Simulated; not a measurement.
# Mn2As2, PBE: a self-consistent calculation at fixed positions

Program: an electronic-structure code (development build), plane waves with its own PAW datasets. The cell is strained, with displaced atoms. It was generated, and needn't be a real material.

## Input

Lengths are in Å, energies in eV and positions fractional. Keys for the starting density, mixing and convergence are left out.

```yaml
crystal:
  lattice:
    - [1.919632, 3.258459, 0.034501]
    - [-1.923585, 3.260741, 0.075013]
    - [-0.062143, 0.09699, 5.842834]
  atoms:
    - { symbol: Mn, position: [0.969847, 0.026894, 0.994284] }
    - { symbol: Mn, position: [0.994764, 0.017956, 0.491749] }
    - { symbol: As, position: [0.340649, 0.346257, 0.243916] }
    - { symbol: As, position: [0.681621, 0.624945, 0.747567] }
kpoints:
  mp_grid: { grid: [5, 5, 3], shift: [0.5, 0.5, 0.5] }
magnetization:
  spin_polarized: false
scf:
  occupations: { method: fermi_dirac }
  lower_state_search: "off"
hamiltonian:
  pseudopotentials: { kind: paw }
  xc: pbe
basis:
  ecutwfc: 420
```

## Result

- Free energy: -17508.5523 eV per cell, -4377.1381 eV per atom (its zero depends on the PAW datasets)
- Energy extrapolated to zero smearing: -17508.3833 eV per cell
- Valence electrons: 60
- k-points at the start of the run: 38
- Spin: not polarised

Electrons near each atom are the smooth valence density's integral over a sphere (radii in Å: Mn 1.40, As 1.40). The spheres may overlap, only waves up to 11 Å⁻¹ are summed, and the values aren't ionic charges.

| Atom | Electrons |
|---|---|
| Mn 1 | 14.37 |
| Mn 2 | 14.32 |
| As 3 | 14.02 |
| As 4 | 14.03 |

Long-wave Fourier components of the smooth valence density, as its integral over the cell times exp(-iG·r), in electrons:

| h k l | d, Å | Re | Im |
|---|---|---|---|
| 0 0 1 | 5.839 | 0.32 | -0.21 |
| 0 1 0 | 3.311 | 8.15 | -4.37 |
| 1 0 0 | 3.309 | 11.6 | 3.18 |
| 1 1 0 | 3.258 | 14.0 | -0.82 |
| 0 1 1 | 2.925 | -15.2 | -2.54 |
| 0 0 2 | 2.920 | 0.66 | 0.75 |
| 1 1 1 | 2.887 | 18.0 | 1.72 |
| 1 0 -1 | 2.881 | 16.8 | 0.12 |
| 1 0 1 | 2.877 | -17.4 | 2.19 |
| 0 1 -1 | 2.838 | 14.5 | 0.54 |
| 1 1 -1 | 2.806 | -17.7 | 1.27 |
| 0 1 2 | 2.229 | 26.3 | 0.50 |
| 1 1 2 | 2.211 | 22.6 | 1.39 |
| 1 0 -2 | 2.191 | 24.0 | -0.58 |

This state isn't known to be the ground state.
